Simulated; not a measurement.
# CH4, PBE: a self-consistent calculation at fixed positions

Program: an electronic-structure code (development build), plane waves with its own PAW datasets. The system is an isolated atom, molecule or cluster in a periodic box.

## Input

Lengths are in Å, energies in eV and positions fractional. Keys for the starting density, mixing and convergence are left out.

```yaml
crystal:
  lattice:
    - [10.273576, 0.0, 0.0]
    - [0.0, 10.23924, 0.0]
    - [0.0, 0.0, 10.199242]
  atoms:
    - { symbol: C, position: [0.515703583, 0.483176853, 0.493135936] }
    - { symbol: H, position: [0.536389861, 0.418662883, 0.579695229] }
    - { symbol: H, position: [0.5243965, 0.581337117, 0.524947781] }
    - { symbol: H, position: [0.582736352, 0.46240197, 0.420304771] }
    - { symbol: H, position: [0.417263648, 0.462594989, 0.464091027] }
kpoints:
  mp_grid: { grid: [1, 1, 1], shift: [0.0, 0.0, 0.0] }
magnetization:
  spin_polarized: false
scf:
  occupations: { method: gaussian, width: 0.0493 }
  lower_state_search: "off"
hamiltonian:
  pseudopotentials: { kind: paw }
  xc: pbe
basis:
  ecutwfc: 420
```

## Result

- Free energy: -315.5949 eV per cell, -63.1190 eV per atom (its zero depends on the PAW datasets)
- Energy extrapolated to zero smearing: -315.5949 eV per cell
- Valence electrons: 8
- k-points at the start of the run: 1
- Spin: not polarised

Electrons near each atom are the smooth valence density's integral over a sphere (radii in Å: C 1.06, H 0.66). The spheres may overlap, only waves up to 11 Å⁻¹ are summed, and the values aren't ionic charges.

| Atom | Electrons |
|---|---|
| C 1 | 4.68 |
| H 2 | 0.83 |
| H 3 | 0.91 |
| H 4 | 0.94 |
| H 5 | 0.89 |

Long-wave Fourier components of the smooth valence density, as its integral over the cell times exp(-iG·r), in electrons:

| h k l | d, Å | Re | Im |
|---|---|---|---|
| 1 0 0 | 10.274 | -7.38 | 0.74 |
| 0 1 0 | 10.239 | -7.36 | -0.85 |
| 0 0 1 | 10.199 | -7.40 | -0.23 |
| 1 1 0 | 7.252 | 6.86 | 0.09 |
| 1 -1 0 | 7.252 | 6.72 | -1.42 |
| 1 0 1 | 7.238 | 6.84 | -0.49 |
| 1 0 -1 | 7.238 | 6.83 | -0.80 |
| 0 1 1 | 7.226 | 6.80 | 1.01 |
| 0 1 -1 | 7.226 | 6.84 | 0.47 |
| 1 1 1 | 5.910 | -6.37 | -0.27 |
| 1 1 -1 | 5.910 | -6.34 | 0.11 |
| 1 -1 1 | 5.910 | -6.27 | 1.03 |
| 1 -1 -1 | 5.910 | -6.22 | 1.44 |
| 2 0 0 | 5.137 | 5.79 | -1.28 |

This state isn't known to be the ground state.
